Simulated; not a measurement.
# Cl6Ga2, r2SCAN: a self-consistent calculation at fixed positions

Program: an electronic-structure code (development build), plane waves with its own PAW datasets. The cell matches entry 8103997 of the Crystallography Open Database, at 1.001 times its volume per atom.

## Input

Lengths are in Å, energies in eV and positions fractional. Keys for the starting density, mixing and convergence are left out.

```yaml
crystal:
  lattice:
    - [5.97544758, 3.42833053, 0.0]
    - [5.97544758, -3.42833053, 0.0]
    - [4.11396663, 0.0, -5.72729747]
  atoms:
    - { symbol: Cl, position: [0.7369, 0.2631, 0.0] }
    - { symbol: Cl, position: [0.2631, 0.7369, 0.0] }
    - { symbol: Cl, position: [0.30765, 0.30765, 0.5591] }
    - { symbol: Cl, position: [0.69235, 0.69235, 0.4409] }
    - { symbol: Cl, position: [0.17873, 0.17873, 0.1953] }
    - { symbol: Cl, position: [0.82127, 0.82127, 0.8047] }
    - { symbol: Ga, position: [0.34131, 0.34131, 0.23002] }
    - { symbol: Ga, position: [0.65869, 0.65869, 0.76998] }
kpoints:
  mp_grid: { grid: [3, 3, 3], shift: [0.0, 0.0, 0.0] }
magnetization:
  spin_polarized: false
scf:
  occupations: { method: fermi_dirac }
hamiltonian:
  pseudopotentials: { kind: paw }
  xc: r2scan
basis:
  ecutwfc: 500
```

## Result

- Free energy: -14092.1546 eV per cell, -1761.5193 eV per atom (its zero depends on the PAW datasets)
- Energy extrapolated to zero smearing: -14092.1546 eV per cell
- Valence electrons: 68
- k-points at the start of the run: 10
- Spin: not polarised

Electrons near each atom are the smooth valence density's integral over a sphere (radii in Å: Cl 1.28, Ga 1.40). The spheres may overlap, only waves up to 11 Å⁻¹ are summed, and the values aren't ionic charges.

| Atom | Electrons |
|---|---|
| Cl 1 | 6.26 |
| Cl 2 | 6.26 |
| Cl 3 | 6.26 |
| Cl 4 | 6.26 |
| Cl 5 | 6.27 |
| Cl 6 | 6.27 |
| Ga 7 | 12.45 |
| Ga 8 | 12.45 |

Long-wave Fourier components of the smooth valence density, as its integral over the cell times exp(-iG·r), in electrons:

| h k l | d, Å | Re | Im |
|---|---|---|---|
| 0 0 1 | 5.727 | 7.33 | 0.00 |
| 1 1 1 | 5.683 | 24.9 | 0.00 |
| 0 1 0 | 5.600 | -12.3 | 0.00 |
| 1 0 0 | 5.600 | -12.3 | 0.00 |
| 0 1 1 | 4.916 | -20.9 | 0.00 |
| 1 0 1 | 4.916 | -20.9 | 0.00 |
| 1 1 0 | 4.853 | -13.0 | 0.00 |
| 1 1 2 | 3.526 | 19.4 | 0.00 |
| 0 1 -1 | 3.464 | 22.2 | 0.00 |
| 1 0 -1 | 3.464 | 22.2 | 0.00 |
| 1 2 1 | 3.444 | -10.3 | 0.00 |
| 2 1 1 | 3.444 | -10.3 | 0.00 |
| 1 -1 0 | 3.428 | 27.4 | 0.00 |
| 0 1 2 | 2.990 | -7.48 | 0.00 |

This state isn't known to be the ground state.
